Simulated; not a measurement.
# K8H8O8, a composed functional: a self-consistent calculation at fixed positions

Program: an electronic-structure code (development build), plane waves with its own PAW datasets. The cell is a slab in vacuum. It was generated, and needn't be a real material.

## Input

Lengths are in Å, energies in eV and positions fractional. Keys for the starting density, mixing and convergence are left out.

```yaml
crystal:
  lattice:
    - [7.076853, 0.0, 0.0]
    - [-2.182621, -7.178318, 0.0]
    - [0.0, 0.0, 22.74708351]
  atoms:
    - { symbol: K, position: [0.640188, 0.013705, 0.41824196] }
    - { symbol: K, position: [0.31382, 0.944478, 0.55393367] }
    - { symbol: K, position: [0.451399, 0.375277, 0.47853228] }
    - { symbol: K, position: [0.119625, 0.288772, 0.61767589] }
    - { symbol: K, position: [0.129552, 0.905795, 0.40965404] }
    - { symbol: K, position: [0.797566, 0.829703, 0.54937241] }
    - { symbol: K, position: [0.972705, 0.486572, 0.48303582] }
    - { symbol: K, position: [0.645167, 0.389683, 0.61983856] }
    - { symbol: H, position: [0.041533, 0.16733, 0.47799015] }
    - { symbol: H, position: [0.702601, 0.075425, 0.61001411] }
    - { symbol: H, position: [0.133139, 0.252176, 0.39320773] }
    - { symbol: H, position: [0.784058, 0.153683, 0.53006317] }
    - { symbol: H, position: [0.394164, 0.677086, 0.48920925] }
    - { symbol: H, position: [0.052259, 0.59205, 0.62632572] }
    - { symbol: H, position: [0.630866, 0.704597, 0.43719563] }
    - { symbol: H, position: [0.295595, 0.607996, 0.57574775] }
    - { symbol: O, position: [0.424422, 0.206522, 0.37367428] }
    - { symbol: O, position: [0.087854, 0.103807, 0.51301784] }
    - { symbol: O, position: [0.99742, 0.276862, 0.3884005] }
    - { symbol: O, position: [0.651587, 0.185065, 0.52360445] }
    - { symbol: O, position: [0.326809, 0.732491, 0.45161816] }
    - { symbol: O, position: [0.007464, 0.646885, 0.59169292] }
    - { symbol: O, position: [0.766647, 0.66989, 0.44099055] }
    - { symbol: O, position: [0.432089, 0.578101, 0.57699264] }
kpoints:
  mp_grid: { grid: [3, 3, 1], shift: [0.0, 0.5, 0.0] }
magnetization:
  spin_polarized: false
scf:
  occupations: { method: fermi_dirac }
  lower_state_search: "off"
hamiltonian:
  pseudopotentials: { kind: paw }
  xc:
    exchange: { pbe: { weight: 1.0, kappa: 1.23, mu: 0.2289 } }
    correlation: lda
efield:
  axis: 3
  dipole_correction: true
  amplitude: 0.111
basis:
  ecutwfc: 420
```

## Result

- Free energy: -17265.1553 eV per cell, -719.3815 eV per atom (its zero depends on the PAW datasets)
- Energy extrapolated to zero smearing: -17264.8979 eV per cell
- Valence electrons: 128
- k-points at the start of the run: 5
- Spin: not polarised

Electrons near each atom are the smooth valence density's integral over a sphere (radii in Å: K 1.40, H 0.66, O 0.95). The spheres may overlap, only waves up to 11 Å⁻¹ are summed, and the values aren't ionic charges.

| Atom | Electrons |
|---|---|
| K 1 | 7.88 |
| K 2 | 7.91 |
| K 3 | 7.91 |
| K 4 | 7.85 |
| K 5 | 7.90 |
| K 6 | 7.92 |
| K 7 | 7.91 |
| K 8 | 7.88 |
| H 9 | 0.94 |
| H 10 | 0.61 |
| H 11 | 0.92 |
| H 12 | 0.92 |
| H 13 | 0.80 |
| H 14 | 1.05 |
| H 15 | 0.87 |
| H 16 | 0.90 |
| O 17 | 5.32 |
| O 18 | 5.79 |
| O 19 | 5.63 |
| O 20 | 5.76 |
| O 21 | 5.69 |
| O 22 | 5.80 |
| O 23 | 5.71 |
| O 24 | 5.74 |

Long-wave Fourier components of the smooth valence density, as its integral over the cell times exp(-iG·r), in electrons:

| h k l | d, Å | Re | Im |
|---|---|---|---|
| 0 0 1 | 22.747 | -112 | 2.27 |
| 0 0 2 | 11.373 | 71.3 | -2.96 |
| 0 0 3 | 7.582 | -24.3 | 1.69 |
| 0 1 0 | 7.178 | -0.72 | -7.49 |
| 0 1 1 | 6.846 | -0.96 | -6.43 |
| 0 1 -1 | 6.846 | 0.89 | 13.8 |
| 1 0 0 | 6.771 | 1.92 | -2.23 |
| 1 0 1 | 6.489 | -3.20 | 2.67 |
| 1 0 -1 | 6.489 | 0.46 | 0.35 |
| 0 1 2 | 6.070 | 2.89 | 18.8 |
| 0 1 -2 | 6.070 | 0.39 | -9.51 |
| 1 -1 0 | 5.847 | -0.02 | -7.15 |
| 1 0 2 | 5.818 | 1.93 | -1.13 |
| 1 0 -2 | 5.818 | -2.09 | 1.63 |

This state isn't known to be the ground state.
